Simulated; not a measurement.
# Cs2MoBrCl5, r2SCAN: a self-consistent calculation at fixed positions

Program: an electronic-structure code (development build), plane waves with its own PAW datasets. The cell is a crystal's, with a point defect. It was generated, and needn't be a real material.

## Input

Lengths are in Å, energies in eV and positions fractional. Keys for the starting density, mixing and convergence are left out.

```yaml
crystal:
  lattice:
    - [-0.041128, 5.397966, 5.014063]
    - [5.071916, 0.011417, 4.961517]
    - [5.200109, 5.473614, -0.116776]
  atoms:
    - { symbol: Cs, position: [0.244984, 0.253948, 0.248271] }
    - { symbol: Cs, position: [0.738887, 0.743731, 0.762958] }
    - { symbol: Mo, position: [0.995883, 0.014715, 0.000349] }
    - { symbol: Br, position: [0.22508, 0.779269, 0.215497] }
    - { symbol: Cl, position: [0.204389, 0.778543, 0.777899] }
    - { symbol: Cl, position: [0.776997, 0.24837, 0.747965] }
    - { symbol: Cl, position: [0.785247, 0.235128, 0.227461] }
    - { symbol: Cl, position: [0.242796, 0.227304, 0.758641] }
    - { symbol: Cl, position: [0.776601, 0.762268, 0.217769] }
kpoints:
  mp_grid: { grid: [3, 3, 3], shift: [0.5, 0.5, 0.5] }
magnetization:
  spin_polarized: false
scf:
  occupations: { method: fermi_dirac }
  lower_state_search: "off"
hamiltonian:
  pseudopotentials: { kind: paw }
  xc: r2scan
basis:
  ecutwfc: 500
```

## Result

- Free energy: -24564.1067 eV per cell, -2729.3452 eV per atom (its zero depends on the PAW datasets)
- Energy extrapolated to zero smearing: -24563.9391 eV per cell
- Valence electrons: 74
- k-points at the start of the run: 14
- Spin: not polarised

Electrons near each atom are the smooth valence density's integral over a sphere (radii in Å: Cs 1.40, Mo 1.40, Br 1.40, Cl 1.28). The spheres may overlap, only waves up to 11 Å⁻¹ are summed, and the values aren't ionic charges.

| Atom | Electrons |
|---|---|
| Cs 1 | 6.68 |
| Cs 2 | 6.68 |
| Mo 3 | 12.63 |
| Br 4 | 6.21 |
| Cl 5 | 6.27 |
| Cl 6 | 6.22 |
| Cl 7 | 6.28 |
| Cl 8 | 6.27 |
| Cl 9 | 6.25 |

Long-wave Fourier components of the smooth valence density, as its integral over the cell times exp(-iG·r), in electrons:

| h k l | d, Å | Re | Im |
|---|---|---|---|
| 0 0 1 | 6.134 | 16.9 | 0.54 |
| 1 0 0 | 6.020 | 17.5 | 0.61 |
| 1 1 1 | 5.946 | 15.1 | -0.31 |
| 0 1 0 | 5.931 | 15.1 | -1.48 |
| 1 0 1 | 5.429 | 11.0 | -0.69 |
| 0 1 1 | 5.154 | 10.4 | 1.42 |
| 1 1 0 | 5.044 | 10.1 | -2.24 |
| 1 1 2 | 3.768 | 9.64 | -0.31 |
| 0 1 -1 | 3.717 | 9.58 | 1.27 |
| 1 -1 0 | 3.708 | 9.95 | -0.57 |
| 2 1 1 | 3.674 | 9.36 | 0.43 |
| 1 0 -1 | 3.666 | 8.88 | 0.69 |
| 1 2 1 | 3.547 | 7.75 | -1.82 |
| 1 0 2 | 3.272 | 6.92 | -0.90 |

This state isn't known to be the ground state.
